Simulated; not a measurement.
# S2TbRb, PBE: a self-consistent calculation at fixed positions

Program: an electronic-structure code (development build), plane waves with its own PAW datasets. The cell is a known structure type with other elements put in, then strained and with its atoms displaced. It was generated, and needn't be a real material.

## Input

Lengths are in Å, energies in eV and positions fractional. Keys for the starting density, mixing and convergence are left out.

```yaml
crystal:
  lattice:
    - [2.101971, 3.617167, 0.036101]
    - [-2.107604, 3.620419, -5.5e-05]
    - [0.069369, -2.37368, 7.6229]
  atoms:
    - { symbol: S, position: [0.233355, 0.22747, 0.702453] }
    - { symbol: S, position: [0.756187, 0.774807, 0.298762] }
    - { symbol: Tb, position: [0.51137, 0.490767, 0.505641] }
    - { symbol: Rb, position: [0.999077, 0.011369, 0.004725] }
kpoints:
  mp_grid: { grid: [5, 5, 3], shift: [0.0, 0.5, 0.0] }
magnetization:
  spin_polarized: false
scf:
  occupations: { method: fermi_dirac }
  lower_state_search: "off"
hamiltonian:
  pseudopotentials: { kind: paw }
  xc: pbe
basis:
  ecutwfc: 420
```

## Result

- Free energy: -15016.9646 eV per cell, -3754.2411 eV per atom (its zero depends on the PAW datasets)
- Energy extrapolated to zero smearing: -15016.5485 eV per cell
- Valence electrons: 40
- k-points at the start of the run: 38
- Spin: not polarised

Electrons near each atom are the smooth valence density's integral over a sphere (radii in Å: S 1.32, Tb 1.40, Rb 1.40). The spheres may overlap, only waves up to 11 Å⁻¹ are summed, and the values aren't ionic charges.

| Atom | Electrons |
|---|---|
| S 1 | 5.31 |
| S 2 | 5.29 |
| Tb 3 | 16.72 |
| Rb 4 | 7.48 |

Long-wave Fourier components of the smooth valence density, as its integral over the cell times exp(-iG·r), in electrons:

| h k l | d, Å | Re | Im |
|---|---|---|---|
| 0 0 1 | 7.634 | -12.7 | 0.38 |
| 0 0 2 | 3.817 | 12.7 | -1.23 |
| 1 0 0 | 3.602 | -7.40 | 0.98 |
| 0 1 0 | 3.590 | -6.87 | -1.13 |
| 1 1 -1 | 3.569 | -7.33 | -0.45 |
| 0 1 -1 | 3.480 | 11.1 | 1.02 |
| 1 1 0 | 3.461 | 11.2 | -0.66 |
| 1 0 -1 | 3.445 | 11.2 | -0.53 |
| 1 0 1 | 3.098 | 21.5 | -1.21 |
| 0 1 1 | 3.059 | 21.0 | -0.22 |
| 1 1 -2 | 3.045 | 21.1 | 0.81 |
| 0 1 -2 | 2.864 | -5.02 | -1.50 |
| 1 1 1 | 2.853 | -4.85 | 0.23 |
| 1 0 -2 | 2.820 | -4.82 | 0.36 |

This state isn't known to be the ground state.
